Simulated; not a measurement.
# VOs2, r2SCAN: a self-consistent calculation at fixed positions

Program: an electronic-structure code (development build), plane waves with its own PAW datasets. The cell is a known structure type with other elements put in, at an estimated volume. It was generated, and needn't be a real material.

## Input

Lengths are in Å, energies in eV and positions fractional. Keys for the starting density, mixing and convergence are left out.

```yaml
crystal:
  lattice:
    - [0.0, 0.0, 3.734691]
    - [2.692892, 0.0, 0.0]
    - [1.346446, 4.020397, -1.867346]
  atoms:
    - { symbol: V, position: [0.0, 0.0, 0.0] }
    - { symbol: Os, position: [0.334, 0.666, 0.668] }
    - { symbol: Os, position: [0.666, 0.334, 0.332] }
kpoints:
  mp_grid: { grid: [5, 7, 5], shift: [0.0, 0.0, 0.0] }
magnetization:
  spin_polarized: false
scf:
  occupations: { method: gaussian, width: 0.0365 }
  lower_state_search: "off"
hamiltonian:
  pseudopotentials: { kind: paw }
  xc: r2scan
basis:
  ecutwfc: 500
```

## Result

- Free energy: -25712.3941 eV per cell, -8570.7980 eV per atom (its zero depends on the PAW datasets)
- Energy extrapolated to zero smearing: -25712.3930 eV per cell
- Valence electrons: 45
- k-points at the start of the run: 54
- Spin: not polarised

Electrons near each atom are the smooth valence density's integral over a sphere (radii in Å: V 1.40, Os 1.40). The spheres may overlap, only waves up to 11 Å⁻¹ are summed, and the values aren't ionic charges.

| Atom | Electrons |
|---|---|
| V 1 | 12.72 |
| Os 2 | 15.23 |
| Os 3 | 15.23 |

Long-wave Fourier components of the smooth valence density, as its integral over the cell times exp(-iG·r), in electrons:

| h k l | d, Å | Re | Im |
|---|---|---|---|
| 0 0 1 | 4.020 | -1.37 | 0.00 |
| 1 0 0 | 3.387 | -1.17 | 0.00 |
| 1 0 -1 | 3.387 | -1.17 | 0.00 |
| 0 1 0 | 2.554 | -0.30 | 0.00 |
| 0 1 1 | 2.554 | -0.30 | 0.00 |
| 1 1 0 | 2.184 | 18.1 | 0.00 |
| 1 -1 -1 | 2.184 | 18.1 | 0.00 |
| 1 0 1 | 2.178 | 18.0 | 0.00 |
| 1 0 -2 | 2.178 | 18.0 | 0.00 |
| 0 0 2 | 2.010 | 0.41 | 0.00 |
| 1 1 1 | 1.919 | 0.75 | 0.00 |
| 1 1 -1 | 1.919 | 0.75 | 0.00 |
| 1 -1 0 | 1.919 | 0.75 | 0.00 |
| 1 -1 -2 | 1.919 | 0.75 | 0.00 |

This state isn't known to be the ground state.
